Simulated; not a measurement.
# Sm2Cd2, PBE +U: a self-consistent calculation at fixed positions

Program: an electronic-structure code (development build), plane waves with its own PAW datasets. The cell is strained, with displaced atoms. It was generated, and needn't be a real material.

## Input

Lengths are in Å, energies in eV and positions fractional. Keys for the starting density, mixing and convergence are left out.

```yaml
crystal:
  lattice:
    - [7.701854, 0.108886, -0.164738]
    - [0.054443, 3.934791, -0.033329]
    - [-0.082369, -0.033329, 3.817772]
  atoms:
    - { symbol: Sm, position: [0.250273, 0.505015, 0.525806], spin: 5.0 }
    - { symbol: Sm, position: [0.794971, 0.522569, 0.533845], spin: 5.0 }
    - { symbol: Cd, position: [0.958225, 0.995912, 0.05639] }
    - { symbol: Cd, position: [0.478693, 0.912177, 0.987933] }
kpoints:
  mp_grid: { grid: [3, 5, 5], shift: [0.0, 0.0, 0.5] }
magnetization:
  spin_polarized: true
scf:
  occupations: { method: fermi_dirac }
hamiltonian:
  pseudopotentials: { kind: paw }
  xc: pbe
  hubbard:
    projectors: all-electron-ortho-atomic
    sites: [{ species: Sm, l: f, u_eff: 4.32 }]
basis:
  ecutwfc: 420
```

## Result

- Free energy: -32997.4944 eV per cell, -8249.3736 eV per atom (its zero depends on the PAW datasets)
- Energy extrapolated to zero smearing: -32997.4459 eV per cell
- Valence electrons: 72
- k-points at the start of the run: 38
- Spin: collinear
- Total spin moment of the cell: about 12.4 μB

Electrons near each atom are the smooth valence density's integral over a sphere (radii in Å: Sm 1.40, Cd 1.40). The spheres may overlap, only waves up to 11 Å⁻¹ are summed, and the values aren't ionic charges. The spin moments are the program's own, from other spheres that don't overlap.

| Atom | Electrons | Spin moment, μB |
|---|---|---|
| Sm 1 | 13.83 | 5.84 |
| Sm 2 | 13.89 | 5.84 |
| Cd 3 | 18.88 | 0.03 |
| Cd 4 | 18.77 | 0.01 |

Long-wave Fourier components of the smooth valence density, as its integral over the cell times exp(-iG·r), in electrons:

| h k l | d, Å | Re | Im |
|---|---|---|---|
| 1 0 0 | 7.694 | 3.50 | 1.80 |
| 0 1 0 | 3.933 | 7.35 | 10.5 |
| 2 0 0 | 3.847 | 8.60 | 17.7 |
| 0 0 1 | 3.815 | 8.95 | -0.21 |
| 1 1 0 | 3.542 | -1.06 | -4.31 |
| 1 0 -1 | 3.477 | -5.00 | 7.57 |
| 1 -1 0 | 3.464 | -0.84 | 9.51 |
| 1 0 1 | 3.361 | -2.78 | -3.31 |
| 2 1 0 | 2.789 | 33.9 | 10.4 |
| 2 0 -1 | 2.768 | 36.2 | 10.7 |
| 0 1 -1 | 2.761 | 39.2 | 12.1 |
| 0 1 1 | 2.716 | 37.3 | -0.99 |
| 2 -1 0 | 2.713 | 38.2 | -0.57 |
| 2 0 1 | 2.653 | 36.8 | -0.53 |

This state isn't known to be the ground state. An open f shell has many self-consistent states, and a run often ends in a higher one.
